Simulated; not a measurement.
# Pt4Ga6, PBE: a self-consistent calculation at fixed positions

Program: an electronic-structure code (development build), plane waves with its own PAW datasets. The cell is a slab in vacuum. It was generated, and needn't be a real material.

## Input

Lengths are in Å, energies in eV and positions fractional. Keys for the starting density, mixing and convergence are left out.

```yaml
crystal:
  lattice:
    - [4.12361, 0.0, 0.0]
    - [0.100055, -5.387886, 0.0]
    - [0.0, 0.0, 15.679932]
  atoms:
    - { symbol: Pt, position: [0.939501, 0.16302, 0.197743] }
    - { symbol: Pt, position: [0.40493, 0.180591, 0.419636] }
    - { symbol: Pt, position: [0.365415, 0.862519, 0.133714] }
    - { symbol: Pt, position: [0.880462, 0.842692, 0.332652] }
    - { symbol: Ga, position: [0.880419, 0.039268, 0.039049] }
    - { symbol: Ga, position: [0.334632, 0.987334, 0.279087] }
    - { symbol: Ga, position: [0.942535, 0.536776, 0.173859] }
    - { symbol: Ga, position: [0.408756, 0.590477, 0.414645] }
    - { symbol: Ga, position: [0.398385, 0.428267, 0.089256] }
    - { symbol: Ga, position: [0.81214, 0.344074, 0.354768] }
kpoints:
  mp_grid: { grid: [5, 4, 1], shift: [0.5, 0.0, 0.0] }
magnetization:
  spin_polarized: false
scf:
  occupations: { method: gaussian, width: 0.055 }
  lower_state_search: "off"
hamiltonian:
  pseudopotentials: { kind: paw }
  xc: pbe
basis:
  ecutwfc: 420
```

## Result

- Free energy: -72787.3638 eV per cell, -7278.7364 eV per atom (its zero depends on the PAW datasets)
- Energy extrapolated to zero smearing: -72787.3609 eV per cell
- Valence electrons: 150
- k-points at the start of the run: 11
- Spin: not polarised

Electrons near each atom are the smooth valence density's integral over a sphere (radii in Å: Pt 1.40, Ga 1.40). The spheres may overlap, only waves up to 11 Å⁻¹ are summed, and the values aren't ionic charges.

| Atom | Electrons |
|---|---|
| Pt 1 | 17.57 |
| Pt 2 | 17.28 |
| Pt 3 | 17.18 |
| Pt 4 | 17.20 |
| Ga 5 | 11.82 |
| Ga 6 | 13.09 |
| Ga 7 | 12.82 |
| Ga 8 | 12.33 |
| Ga 9 | 12.05 |
| Ga 10 | 12.61 |

Long-wave Fourier components of the smooth valence density, as its integral over the cell times exp(-iG·r), in electrons:

| h k l | d, Å | Re | Im |
|---|---|---|---|
| 0 0 1 | 15.680 | 1.23 | -104 |
| 0 0 2 | 7.840 | -14.2 | 1.92 |
| 0 1 0 | 5.388 | 17.8 | -10.1 |
| 0 0 3 | 5.227 | 2.01 | -38.6 |
| 0 1 1 | 5.096 | 2.53 | -9.66 |
| 0 1 -1 | 5.096 | 9.96 | 17.5 |
| 0 1 2 | 4.440 | -5.56 | -5.42 |
| 0 1 -2 | 4.440 | -13.2 | -6.57 |
| 1 0 0 | 4.123 | 1.27 | -3.89 |
| 1 0 1 | 3.987 | 12.7 | -7.09 |
| 1 0 -1 | 3.987 | 14.4 | 8.58 |
| 0 0 4 | 3.920 | -32.9 | 5.94 |
| 0 1 3 | 3.752 | 7.26 | 15.9 |
| 0 1 -3 | 3.752 | 17.1 | -11.9 |

This state isn't known to be the ground state.
